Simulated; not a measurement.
# Zr2Cr4, a composed functional: a self-consistent calculation at fixed positions

Program: an electronic-structure code (development build), plane waves with its own PAW datasets. The cell is strained, with displaced atoms. It was generated, and needn't be a real material.

## Input

Lengths are in Å, energies in eV and positions fractional. Keys for the starting density, mixing and convergence are left out.

```yaml
crystal:
  lattice:
    - [0.006078, 3.586003, 3.586204]
    - [3.642622, -0.003059, 3.595341]
    - [3.614252, 3.56677, 0.025311]
  atoms:
    - { symbol: Zr, position: [0.979437, 0.016467, 0.943224] }
    - { symbol: Zr, position: [0.265624, 0.268191, 0.223072] }
    - { symbol: Cr, position: [0.658994, 0.639704, 0.593832] }
    - { symbol: Cr, position: [0.149361, 0.565019, 0.60431] }
    - { symbol: Cr, position: [0.600836, 0.64099, 0.088426] }
    - { symbol: Cr, position: [0.591202, 0.112008, 0.674519] }
kpoints:
  mp_grid: { grid: [4, 4, 5], shift: [0.0, 0.0, 0.5] }
magnetization:
  spin_polarized: false
scf:
  occupations: { method: fermi_dirac }
hamiltonian:
  pseudopotentials: { kind: paw }
  xc: { exchange: rpbe, correlation: pbe }
basis:
  ecutwfc: 420
```

## Result

- Free energy: -21909.1701 eV per cell, -3651.5284 eV per atom (its zero depends on the PAW datasets)
- Energy extrapolated to zero smearing: -21909.0609 eV per cell
- Valence electrons: 80
- k-points at the start of the run: 42
- Spin: not polarised

Electrons near each atom are the smooth valence density's integral over a sphere (radii in Å: Zr 1.40, Cr 1.40). The spheres may overlap, only waves up to 11 Å⁻¹ are summed, and the values aren't ionic charges.

| Atom | Electrons |
|---|---|
| Zr 1 | 10.22 |
| Zr 2 | 10.19 |
| Cr 3 | 13.73 |
| Cr 4 | 13.79 |
| Cr 5 | 13.78 |
| Cr 6 | 13.88 |

Long-wave Fourier components of the smooth valence density, as the integral over the cell of the density times exp(-iG·r), in electrons:

| h k l | d, Å | Re | Im |
|---|---|---|---|
| 0 1 0 | 4.165 | -8.89 | 5.61 |
| 1 1 1 | 4.160 | -1.54 | -9.71 |
| 1 0 0 | 4.151 | -10.7 | 6.08 |
| 0 0 1 | 4.122 | -4.84 | 12.0 |
| 0 1 1 | 3.625 | 7.10 | 2.44 |
| 1 1 0 | 3.578 | -7.87 | 1.50 |
| 1 0 1 | 3.578 | -5.75 | 2.12 |
| 1 2 1 | 2.559 | 7.25 | 8.77 |
| 1 -1 0 | 2.554 | 10.3 | 5.39 |
| 1 1 2 | 2.539 | 7.88 | 0.25 |
| 2 1 1 | 2.536 | 8.48 | 7.74 |
| 1 0 -1 | 2.534 | 7.72 | 1.54 |
| 0 1 -1 | 2.524 | 9.21 | -4.16 |
| 0 2 1 | 2.189 | 9.07 | 15.6 |

This state isn't known to be the ground state. Spin polarisation was switched off, and a magnetic state may lie much lower.
